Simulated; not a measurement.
# Pb4Yb2H2, PBE: a self-consistent calculation at fixed positions

Program: an electronic-structure code (development build), plane waves with its own PAW datasets. The cell is a known structure type with other elements put in, at an estimated volume. It was generated, and needn't be a real material.

## Input

Lengths are in Å, energies in eV and positions fractional. Keys for the starting density, mixing and convergence are left out.

```yaml
crystal:
  lattice:
    - [7.51439741, 0.0, 0.0]
    - [0.0, 4.58288612, 0.0]
    - [-1.80665604, 0.0, 5.15898613]
  atoms:
    - { symbol: Pb, position: [0.571, 0.75, 0.755] }
    - { symbol: Pb, position: [0.429, 0.25, 0.245] }
    - { symbol: Yb, position: [0.1918, 0.75, 0.331] }
    - { symbol: Yb, position: [0.8082, 0.25, 0.669] }
    - { symbol: Pb, position: [0.058, 0.75, 0.771] }
    - { symbol: Pb, position: [0.942, 0.25, 0.229] }
    - { symbol: H, position: [0.582, 0.75, 0.988] }
    - { symbol: H, position: [0.418, 0.25, 0.012] }
kpoints:
  mp_grid: { grid: [3, 4, 4], shift: [0.0, 0.0, 0.5] }
magnetization:
  spin_polarized: true
scf:
  occupations: { method: fermi_dirac, width: 0.0666 }
hamiltonian:
  pseudopotentials: { kind: paw }
  xc: pbe
basis:
  ecutwfc: 420
```

## Result

- Free energy: -75235.9176 eV per cell, -9404.4897 eV per atom (its zero depends on the PAW datasets)
- Energy extrapolated to zero smearing: -75235.8758 eV per cell
- Valence electrons: 106
- k-points at the start of the run: 18
- Spin: collinear, with every site's spin moment under 0.01 μB

Electrons near each atom are the smooth valence density's integral over a sphere (radii in Å: Pb 1.40, Yb 1.40, H 0.66). The spheres may overlap, only waves up to 11 Å⁻¹ are summed, and the values aren't ionic charges.

| Atom | Electrons |
|---|---|
| Pb 1 | 12.62 |
| Pb 2 | 12.62 |
| Yb 3 | 22.28 |
| Yb 4 | 22.28 |
| Pb 5 | 12.22 |
| Pb 6 | 12.22 |
| H 7 | 1.09 |
| H 8 | 1.09 |

Long-wave Fourier components of the smooth valence density, as its integral over the cell times exp(-iG·r), in electrons:

| h k l | d, Å | Re | Im |
|---|---|---|---|
| 1 0 0 | 7.092 | 15.0 | 0.00 |
| 0 0 1 | 5.159 | -14.8 | 0.00 |
| 1 0 -1 | 5.039 | 28.6 | 0.00 |
| 1 1 0 | 3.849 | 32.5 | 0.00 |
| 1 -1 0 | 3.849 | -32.5 | 0.00 |
| 1 0 1 | 3.639 | -36.9 | 0.00 |
| 2 0 0 | 3.546 | -1.87 | 0.00 |
| 2 0 -1 | 3.514 | 11.6 | 0.00 |
| 0 1 1 | 3.426 | -3.04 | 0.00 |
| 0 1 -1 | 3.426 | 3.04 | 0.00 |
| 1 1 -1 | 3.390 | -26.7 | 0.00 |
| 1 -1 -1 | 3.390 | 26.7 | 0.00 |
| 1 1 1 | 2.850 | -5.00 | 0.00 |
| 1 -1 1 | 2.850 | 5.00 | 0.00 |

This state isn't known to be the ground state.
